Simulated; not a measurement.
# B2Cl6, PBE: a self-consistent calculation at fixed positions

Program: an electronic-structure code (development build), plane waves with its own PAW datasets. The cell is a known structure type with other elements put in, then strained and with its atoms displaced. It was generated, and needn't be a real material.

## Input

Lengths are in Å, energies in eV and positions fractional. Keys for the starting density, mixing and convergence are left out.

```yaml
crystal:
  lattice:
    - [6.094655, 0.083087, 0.167452]
    - [-2.975372, 5.152802, -0.09967]
    - [0.178291, -0.019602, 6.35303]
  atoms:
    - { symbol: B, position: [0.343625, 0.68181, 0.261896] }
    - { symbol: B, position: [0.662937, 0.30224, 0.739567] }
    - { symbol: Cl, position: [0.060056, 0.365546, 0.247575] }
    - { symbol: Cl, position: [0.688727, 0.046386, 0.746898] }
    - { symbol: Cl, position: [0.632655, 0.66403, 0.252794] }
    - { symbol: Cl, position: [0.951834, 0.657528, 0.727906] }
    - { symbol: Cl, position: [0.307471, 0.96034, 0.230628] }
    - { symbol: Cl, position: [0.368522, 0.31907, 0.741758] }
kpoints:
  mp_grid: { grid: [4, 4, 3], shift: [0.0, 0.5, 0.0] }
magnetization:
  spin_polarized: false
scf:
  occupations: { method: fermi_dirac }
  lower_state_search: "off"
hamiltonian:
  pseudopotentials: { kind: paw }
  xc: pbe
basis:
  ecutwfc: 420
```

## Result

- Free energy: -6795.3064 eV per cell, -849.4133 eV per atom (its zero depends on the PAW datasets)
- Energy extrapolated to zero smearing: -6795.3064 eV per cell
- Valence electrons: 48
- k-points at the start of the run: 24
- Spin: not polarised

Electrons near each atom are the smooth valence density's integral over a sphere (radii in Å: B 1.15, Cl 1.28). The spheres may overlap, only waves up to 11 Å⁻¹ are summed, and the values aren't ionic charges.

| Atom | Electrons |
|---|---|
| B 1 | 3.13 |
| B 2 | 3.30 |
| Cl 3 | 6.28 |
| Cl 4 | 6.45 |
| Cl 5 | 6.28 |
| Cl 6 | 6.19 |
| Cl 7 | 6.29 |
| Cl 8 | 6.26 |

Long-wave Fourier components of the smooth valence density, as its integral over the cell times exp(-iG·r), in electrons:

| h k l | d, Å | Re | Im |
|---|---|---|---|
| 0 0 1 | 6.346 | -0.87 | -0.02 |
| 1 0 0 | 5.315 | -3.31 | -0.42 |
| 0 1 0 | 5.193 | -2.90 | -0.06 |
| 1 -1 0 | 5.188 | -1.78 | -0.88 |
| 1 0 1 | 4.168 | -8.45 | -0.74 |
| 1 -1 1 | 4.121 | 6.50 | -0.06 |
| 0 1 -1 | 4.033 | -5.58 | -1.36 |
| 0 1 1 | 4.004 | 7.57 | 0.84 |
| 1 0 -1 | 3.988 | 7.38 | -0.75 |
| 1 -1 -1 | 3.920 | -6.87 | 0.48 |
| 0 0 2 | 3.173 | -24.7 | -2.40 |
| 1 1 0 | 3.046 | -6.71 | 0.70 |
| 2 -1 0 | 3.043 | -7.15 | 0.00 |
| 1 -2 0 | 2.974 | -8.71 | -0.88 |

This state isn't known to be the ground state.
